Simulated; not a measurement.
# Rh2S4, revPBE: a self-consistent calculation at fixed positions

Program: an electronic-structure code (development build), plane waves with its own PAW datasets. The cell is a known structure type with other elements put in, then strained and with its atoms displaced. It was generated, and needn't be a real material.

## Input

Lengths are in Å, energies in eV and positions fractional. Keys for the starting density, mixing and convergence are left out.

```yaml
crystal:
  lattice:
    - [5.724834, 0.007767, -0.038658]
    - [0.007767, 5.758198, -0.014284]
    - [-0.025638, -0.009473, 3.759214]
  atoms:
    - { symbol: Rh, position: [0.021741, 0.984983, 0.013543] }
    - { symbol: Rh, position: [0.450424, 0.49745, 0.511195] }
    - { symbol: S, position: [0.279226, 0.284764, 0.016624] }
    - { symbol: S, position: [0.212646, 0.767503, 0.566845] }
    - { symbol: S, position: [0.694682, 0.6982, 0.993502] }
    - { symbol: S, position: [0.770678, 0.17042, 0.416426] }
kpoints:
  mp_grid: { grid: [3, 3, 5], shift: [0.0, 0.5, 0.0] }
magnetization:
  spin_polarized: false
scf:
  occupations: { method: gaussian, width: 0.1289 }
  lower_state_search: "off"
hamiltonian:
  pseudopotentials: { kind: paw }
  xc: revpbe
basis:
  ecutwfc: 420
```

## Result

- Free energy: -16434.1100 eV per cell, -2739.0183 eV per atom (its zero depends on the PAW datasets)
- Energy extrapolated to zero smearing: -16434.0881 eV per cell
- Valence electrons: 58
- k-points at the start of the run: 23
- Spin: not polarised

Electrons near each atom are the smooth valence density's integral over a sphere (radii in Å: Rh 1.40, S 1.32). The spheres may overlap, only waves up to 11 Å⁻¹ are summed, and the values aren't ionic charges.

| Atom | Electrons |
|---|---|
| Rh 1 | 16.22 |
| Rh 2 | 16.35 |
| S 3 | 5.31 |
| S 4 | 5.49 |
| S 5 | 5.10 |
| S 6 | 5.10 |

Long-wave Fourier components of the smooth valence density, as its integral over the cell times exp(-iG·r), in electrons:

| h k l | d, Å | Re | Im |
|---|---|---|---|
| 0 1 0 | 5.758 | 0.19 | 1.56 |
| 1 0 0 | 5.724 | -0.19 | -6.56 |
| 1 1 0 | 4.065 | 25.8 | 4.50 |
| 1 -1 0 | 4.054 | 25.7 | 2.03 |
| 0 0 1 | 3.759 | 0.78 | -0.74 |
| 1 0 -1 | 3.162 | 16.9 | 3.45 |
| 0 1 -1 | 3.155 | 21.7 | 2.94 |
| 0 1 1 | 3.140 | 16.4 | -1.51 |
| 1 0 1 | 3.123 | 21.0 | 0.28 |
| 0 2 0 | 2.879 | 12.8 | 0.29 |
| 2 0 0 | 2.862 | 9.83 | 2.14 |
| 1 1 -1 | 2.778 | -7.16 | -4.94 |
| 1 -1 -1 | 2.765 | 7.28 | -5.29 |
| 1 -1 1 | 2.748 | 8.34 | -5.75 |

This state isn't known to be the ground state.
